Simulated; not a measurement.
# ReO6Ba2Ca, r2SCAN: a self-consistent calculation at fixed positions

Program: an electronic-structure code (development build), plane waves with its own PAW datasets. The cell matches entry 1529017 of the Crystallography Open Database, at 1.003 times its volume per atom. It carries a charge of +2 e.

## Input

Lengths are in Å, energies in eV and positions fractional. Keys for the starting density, mixing and convergence are left out.

```yaml
crystal:
  lattice:
    - [0.0, 4.190008, 4.190008]
    - [4.190008, 0.0, 4.190008]
    - [4.190008, 4.190008, 0.0]
  atoms:
    - { symbol: Re, position: [0.0, 0.0, 0.0] }
    - { symbol: O, position: [0.767, 0.233, 0.233] }
    - { symbol: O, position: [0.233, 0.767, 0.233] }
    - { symbol: O, position: [0.233, 0.767, 0.767] }
    - { symbol: O, position: [0.767, 0.233, 0.767] }
    - { symbol: O, position: [0.233, 0.233, 0.767] }
    - { symbol: O, position: [0.767, 0.767, 0.233] }
    - { symbol: Ba, position: [0.25, 0.25, 0.25] }
    - { symbol: Ba, position: [0.75, 0.75, 0.75] }
    - { symbol: Ca, position: [0.5, 0.5, 0.5] }
kpoints:
  mp_grid: { grid: [4, 4, 4], shift: [0.0, 0.0, 0.0] }
magnetization:
  spin_polarized: false
scf:
  occupations: { method: fermi_dirac, width: 0.0262 }
  lower_state_search: "off"
hamiltonian:
  pseudopotentials: { kind: paw }
  xc: r2scan
total_charge: 2
basis:
  ecutwfc: 500
```

## Result

- Free energy: -28074.3275 eV per cell, -2807.4327 eV per atom (its zero depends on the PAW datasets)
- Energy extrapolated to zero smearing: -28074.3157 eV per cell
- Valence electrons: 79
- k-points at the start of the run: 8
- Spin: not polarised

Electrons near each atom are the smooth valence density's integral over a sphere (radii in Å: Re 1.40, O 0.95, Ba 1.40, Ca 1.40). The spheres may overlap, only waves up to 11 Å⁻¹ are summed, and the values aren't ionic charges.

| Atom | Electrons |
|---|---|
| Re 1 | 14.11 |
| O 2 | 5.62 |
| O 3 | 5.62 |
| O 4 | 5.62 |
| O 5 | 5.62 |
| O 6 | 5.62 |
| O 7 | 5.62 |
| Ba 8 | 7.26 |
| Ba 9 | 7.26 |
| Ca 10 | 8.76 |

Long-wave Fourier components of the smooth valence density, as the integral over the cell of the density times exp(-iG·r), in electrons:

| h k l | d, Å | Re | Im |
|---|---|---|---|
| 0 0 1 | 4.838 | 7.03 | 0.00 |
| 0 1 0 | 4.838 | 7.03 | 0.00 |
| 1 0 0 | 4.838 | 7.03 | 0.00 |
| 1 1 1 | 4.838 | 7.03 | 0.00 |
| 0 1 1 | 4.190 | 17.2 | 0.00 |
| 1 0 1 | 4.190 | 17.2 | 0.00 |
| 1 1 0 | 4.190 | 17.2 | 0.00 |
| 0 1 -1 | 2.963 | 11.6 | 0.00 |
| 1 0 -1 | 2.963 | 11.6 | 0.00 |
| 1 1 2 | 2.963 | 11.6 | 0.00 |
| 1 2 1 | 2.963 | 11.6 | 0.00 |
| 1 -1 0 | 2.963 | 11.6 | 0.00 |
| 2 1 1 | 2.963 | 11.6 | 0.00 |
| 0 1 2 | 2.527 | 0.79 | 0.00 |

This state isn't known to be the ground state.
